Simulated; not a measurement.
# Bi4Pd6S4, r2SCAN: a self-consistent calculation at fixed positions

Program: an electronic-structure code (development build), plane waves with its own PAW datasets. The cell is a known structure type with other elements put in, then strained and with its atoms displaced. It was generated, and needn't be a real material.

## Input

Lengths are in Å, energies in eV and positions fractional. Keys for the starting density, mixing and convergence are left out.

```yaml
crystal:
  lattice:
    - [-4.070802, 4.102893, 4.070598]
    - [4.07565, -4.086944, 4.059496]
    - [4.083006, 4.099148, -4.054648]
  atoms:
    - { symbol: Bi, position: [0.495953, 0.008702, 0.488321] }
    - { symbol: Bi, position: [0.017093, 0.025842, 0.013504] }
    - { symbol: Bi, position: [0.996651, 0.506899, 0.493163] }
    - { symbol: Bi, position: [0.479559, 0.497129, 0.996075] }
    - { symbol: Pd, position: [0.259147, 0.535501, 0.27987] }
    - { symbol: Pd, position: [0.766798, 0.971235, 0.220468] }
    - { symbol: Pd, position: [0.301163, 0.254747, 0.530628] }
    - { symbol: Pd, position: [0.230349, 0.748893, 0.966876] }
    - { symbol: Pd, position: [0.535871, 0.287858, 0.261274] }
    - { symbol: Pd, position: [0.965915, 0.207103, 0.752335] }
    - { symbol: S, position: [0.942704, 0.502048, 0.997216] }
    - { symbol: S, position: [0.003246, 0.956122, 0.505524] }
    - { symbol: S, position: [0.557481, 0.553155, 0.546123] }
    - { symbol: S, position: [0.504071, 0.998939, 0.95091] }
kpoints:
  mp_grid: { grid: [3, 3, 3], shift: [0.5, 0.5, 0.0] }
magnetization:
  spin_polarized: false
scf:
  occupations: { method: fermi_dirac }
  lower_state_search: "off"
hamiltonian:
  pseudopotentials: { kind: paw }
  xc: r2scan
basis:
  ecutwfc: 500
```

## Result

- Free energy: -95186.1738 eV per cell, -6799.0124 eV per atom (its zero depends on the PAW datasets)
- Energy extrapolated to zero smearing: -95186.1170 eV per cell
- Valence electrons: 192
- k-points at the start of the run: 14
- Spin: not polarised

Electrons near each atom are the smooth valence density's integral over a sphere (radii in Å: Bi 1.40, Pd 1.40, S 1.32). The spheres may overlap, only waves up to 11 Å⁻¹ are summed, and the values aren't ionic charges.

| Atom | Electrons |
|---|---|
| Bi 1 | 12.87 |
| Bi 2 | 12.88 |
| Bi 3 | 12.80 |
| Bi 4 | 12.85 |
| Pd 5 | 17.63 |
| Pd 6 | 17.65 |
| Pd 7 | 17.71 |
| Pd 8 | 17.65 |
| Pd 9 | 17.74 |
| Pd 10 | 17.71 |
| S 11 | 5.52 |
| S 12 | 5.68 |
| S 13 | 5.76 |
| S 14 | 5.61 |

Long-wave Fourier components of the smooth valence density, as the integral over the cell of the density times exp(-iG·r), in electrons:

| h k l | d, Å | Re | Im |
|---|---|---|---|
| 0 0 1 | 5.793 | -0.96 | -23.8 |
| 1 0 0 | 5.785 | -2.24 | -23.4 |
| 1 -1 0 | 5.776 | 2.46 | 21.5 |
| 0 1 -1 | 5.763 | 0.54 | 20.7 |
| 0 1 0 | 5.762 | -0.04 | -23.6 |
| 1 0 -1 | 5.755 | 2.43 | -23.6 |
| 1 -1 1 | 4.101 | 0.42 | 5.81 |
| 1 -1 -1 | 4.079 | 0.56 | 7.34 |
| 1 1 -1 | 4.065 | 0.78 | -3.75 |
| 1 0 1 | 3.349 | 11.1 | 23.4 |
| 2 -1 0 | 3.341 | -7.62 | 28.5 |
| 0 1 -2 | 3.339 | 6.26 | 27.0 |
| 0 1 1 | 3.338 | 8.93 | 27.1 |
| 1 -2 1 | 3.333 | -11.4 | -26.8 |

This state isn't known to be the ground state.
